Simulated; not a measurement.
# Cd2H4O4, PBE: a self-consistent calculation at fixed positions

Program: an electronic-structure code (development build), plane waves with its own PAW datasets. The cell is a slab in vacuum. It was generated, and needn't be a real material.

## Input

Lengths are in Å, energies in eV and positions fractional. Keys for the starting density, mixing and convergence are left out.

```yaml
crystal:
  lattice:
    - [6.023622, 0.0, 0.0]
    - [0.903444, 3.250359, 0.0]
    - [0.0, 0.0, 21.25030738]
  atoms:
    - { symbol: Cd, position: [0.348456, 0.830136, 0.39999421] }
    - { symbol: Cd, position: [0.884369, 0.036048, 0.47238315] }
    - { symbol: H, position: [0.094234, 0.949413, 0.59295113] }
    - { symbol: H, position: [0.609277, 0.672197, 0.51619206] }
    - { symbol: H, position: [0.336613, 0.639385, 0.55156383] }
    - { symbol: O, position: [0.184481, 0.387103, 0.46341326] }
    - { symbol: O, position: [0.963065, 0.980021, 0.57169214] }
    - { symbol: O, position: [0.635508, 0.687231, 0.4729908] }
    - { symbol: H, position: [0.423706, 0.030252, 0.58999192] }
    - { symbol: O, position: [0.413357, 0.707924, 0.60000579] }
kpoints:
  mp_grid: { grid: [3, 6, 1], shift: [0.5, 0.0, 0.0] }
magnetization:
  spin_polarized: false
scf:
  occupations: { method: fermi_dirac, width: 0.1371 }
  lower_state_search: "off"
hamiltonian:
  pseudopotentials: { kind: paw }
  xc: pbe
efield:
  axis: 3
  dipole_correction: true
basis:
  ecutwfc: 420
```

## Result

- Free energy: -18837.0514 eV per cell, -1883.7051 eV per atom (its zero depends on the PAW datasets)
- Energy extrapolated to zero smearing: -18836.9464 eV per cell
- Valence electrons: 68
- k-points at the start of the run: 10
- Spin: not polarised

Electrons near each atom are the smooth valence density's integral over a sphere (radii in Å: Cd 1.40, H 0.66, O 0.95). The spheres may overlap, only waves up to 11 Å⁻¹ are summed, and the values aren't ionic charges.

| Atom | Electrons |
|---|---|
| Cd 1 | 18.58 |
| Cd 2 | 18.74 |
| H 3 | 1.28 |
| H 4 | 1.14 |
| H 5 | 0.67 |
| O 6 | 5.44 |
| O 7 | 5.76 |
| O 8 | 5.87 |
| H 9 | 0.72 |
| O 10 | 5.66 |

Long-wave Fourier components of the smooth valence density, as its integral over the cell times exp(-iG·r), in electrons:

| h k l | d, Å | Re | Im |
|---|---|---|---|
| 0 0 1 | 21.250 | -61.0 | -9.74 |
| 0 0 2 | 10.625 | 42.7 | 16.6 |
| 0 0 3 | 7.083 | -20.2 | -19.3 |
| 1 0 0 | 5.804 | 1.21 | -6.16 |
| 1 0 1 | 5.599 | -8.52 | 6.11 |
| 1 0 -1 | 5.599 | 1.86 | -0.28 |
| 0 0 4 | 5.313 | 1.12 | 18.4 |
| 1 0 2 | 5.093 | 16.2 | 0.56 |
| 1 0 -2 | 5.093 | 0.83 | 9.98 |
| 1 0 3 | 4.489 | -20.0 | -10.9 |
| 1 0 -3 | 4.489 | -7.84 | -18.2 |
| 0 0 5 | 4.250 | 9.36 | -15.7 |
| 1 0 4 | 3.919 | 17.5 | 20.6 |
| 1 0 -4 | 3.919 | 15.7 | 20.9 |

This state isn't known to be the ground state.
